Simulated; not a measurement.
# Sb2Pr2I2, PBE: a self-consistent calculation at fixed positions

Program: an electronic-structure code (development build), plane waves with its own PAW datasets. The cell is a known structure type with other elements put in, then strained and with its atoms displaced. It was generated, and needn't be a real material.

## Input

Lengths are in Å, energies in eV and positions fractional. Keys for the starting density, mixing and convergence are left out.

```yaml
crystal:
  lattice:
    - [7.269569, -0.034866, -0.090643]
    - [0.318334, 5.986669, 3.830774]
    - [-1.173799, -0.946001, 3.74617]
  atoms:
    - { symbol: Sb, position: [0.742344, 0.502015, 0.614214] }
    - { symbol: Sb, position: [0.225229, 0.503589, 0.427113] }
    - { symbol: Pr, position: [0.083641, 0.244526, 0.908175] }
    - { symbol: Pr, position: [0.901431, 0.731965, 0.06598] }
    - { symbol: I, position: [0.641304, 0.226272, 0.236088] }
    - { symbol: I, position: [0.345456, 0.833546, 0.757883] }
kpoints:
  mp_grid: { grid: [3, 3, 5], shift: [0.5, 0.0, 0.5] }
magnetization:
  spin_polarized: false
scf:
  occupations: { method: fermi_dirac }
  lower_state_search: "off"
hamiltonian:
  pseudopotentials: { kind: paw }
  xc: pbe
basis:
  ecutwfc: 420
```

## Result

- Free energy: -41862.2612 eV per cell, -6977.0435 eV per atom (its zero depends on the PAW datasets)
- Energy extrapolated to zero smearing: -41861.8509 eV per cell
- Valence electrons: 90
- k-points at the start of the run: 23
- Spin: not polarised

Electrons near each atom are the smooth valence density's integral over a sphere (radii in Å: Sb 1.40, Pr 1.40, I 1.40). The spheres may overlap, only waves up to 11 Å⁻¹ are summed, and the values aren't ionic charges.

| Atom | Electrons |
|---|---|
| Sb 1 | 13.41 |
| Sb 2 | 13.44 |
| Pr 3 | 10.59 |
| Pr 4 | 10.69 |
| I 5 | 15.10 |
| I 6 | 15.06 |

Long-wave Fourier components of the smooth valence density, as its integral over the cell times exp(-iG·r), in electrons:

| h k l | d, Å | Re | Im |
|---|---|---|---|
| 1 0 0 | 6.872 | 1.38 | 0.17 |
| 0 1 0 | 6.750 | -17.8 | -1.42 |
| 1 1 0 | 5.170 | 3.16 | -3.72 |
| 1 -1 0 | 4.524 | -17.5 | -6.10 |
| 1 0 -1 | 3.776 | -2.66 | 1.80 |
| 0 1 1 | 3.745 | 2.12 | 2.14 |
| 1 -1 -1 | 3.718 | 7.49 | -2.85 |
| 0 0 1 | 3.655 | -3.07 | 3.30 |
| 2 0 0 | 3.436 | -20.0 | -3.97 |
| 0 2 0 | 3.375 | -9.33 | 3.71 |
| 2 1 0 | 3.241 | -14.3 | 3.78 |
| 1 2 0 | 3.202 | 11.1 | -8.60 |
| 2 0 -1 | 3.046 | 33.6 | 6.54 |
| 0 2 1 | 2.993 | -37.5 | 4.90 |

This state isn't known to be the ground state.
